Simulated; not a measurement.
# Tl3Y, PBE with spin-orbit coupling: a self-consistent calculation at fixed positions

Program: an electronic-structure code (development build), plane waves with its own PAW datasets. The cell matches entry 1540062 of the Crystallography Open Database, at 1.042 times its volume per atom.

## Input

Lengths are in Å, energies in eV and positions fractional. Keys for the starting density, mixing and convergence are left out.

```yaml
crystal:
  lattice:
    - [4.74330959, 0.0, 0.0]
    - [0.0, 4.74330959, 0.0]
    - [0.0, 0.0, 4.74330959]
  atoms:
    - { symbol: Tl, position: [0.0, 0.5, 0.5] }
    - { symbol: Tl, position: [0.5, 0.0, 0.5] }
    - { symbol: Tl, position: [0.5, 0.5, 0.0] }
    - { symbol: "Y", position: [0.0, 0.0, 0.0] }
kpoints:
  mp_grid: { grid: [4, 4, 4], shift: [0.0, 0.0, 0.0] }
magnetization:
  noncollinear: true
  spin_orbit: true
scf:
  occupations: { method: fermi_dirac }
hamiltonian:
  pseudopotentials: { kind: paw_fr }
  xc: pbe
basis:
  ecutwfc: 420
```

## Result

- Free energy: -38290.5346 eV per cell, -9572.6337 eV per atom (its zero depends on the PAW datasets)
- Energy extrapolated to zero smearing: -38290.5072 eV per cell
- Valence electrons: 50
- k-points at the start of the run: 10
- Spin: spinor wavefunctions, with every site's spin moment under 0.01 μB

Electrons near each atom are the smooth valence density's integral over a sphere (radii in Å: Tl 1.40, Y 1.40). The spheres may overlap, only waves up to 11 Å⁻¹ are summed, and the values aren't ionic charges.

| Atom | Electrons |
|---|---|
| Tl 1 | 11.35 |
| Tl 2 | 11.35 |
| Tl 3 | 11.35 |
| Y 4 | 8.79 |

Long-wave Fourier components of the smooth valence density, as its integral over the cell times exp(-iG·r), in electrons:

| h k l | d, Å | Re | Im |
|---|---|---|---|
| 0 0 1 | 4.743 | -2.11 | 0.00 |
| 0 1 0 | 4.743 | -2.11 | 0.00 |
| 1 0 0 | 4.743 | -2.11 | 0.00 |
| 0 1 1 | 3.354 | -1.95 | 0.00 |
| 0 1 -1 | 3.354 | -1.95 | 0.00 |
| 1 0 1 | 3.354 | -1.95 | 0.00 |
| 1 0 -1 | 3.354 | -1.95 | 0.00 |
| 1 1 0 | 3.354 | -1.95 | 0.00 |
| 1 -1 0 | 3.354 | -1.95 | 0.00 |
| 1 1 1 | 2.739 | 23.2 | 0.00 |
| 1 1 -1 | 2.739 | 23.2 | 0.00 |
| 1 -1 1 | 2.739 | 23.2 | 0.00 |
| 1 -1 -1 | 2.739 | 23.2 | 0.00 |
| 0 0 2 | 2.372 | 19.0 | 0.00 |

This state isn't known to be the ground state.
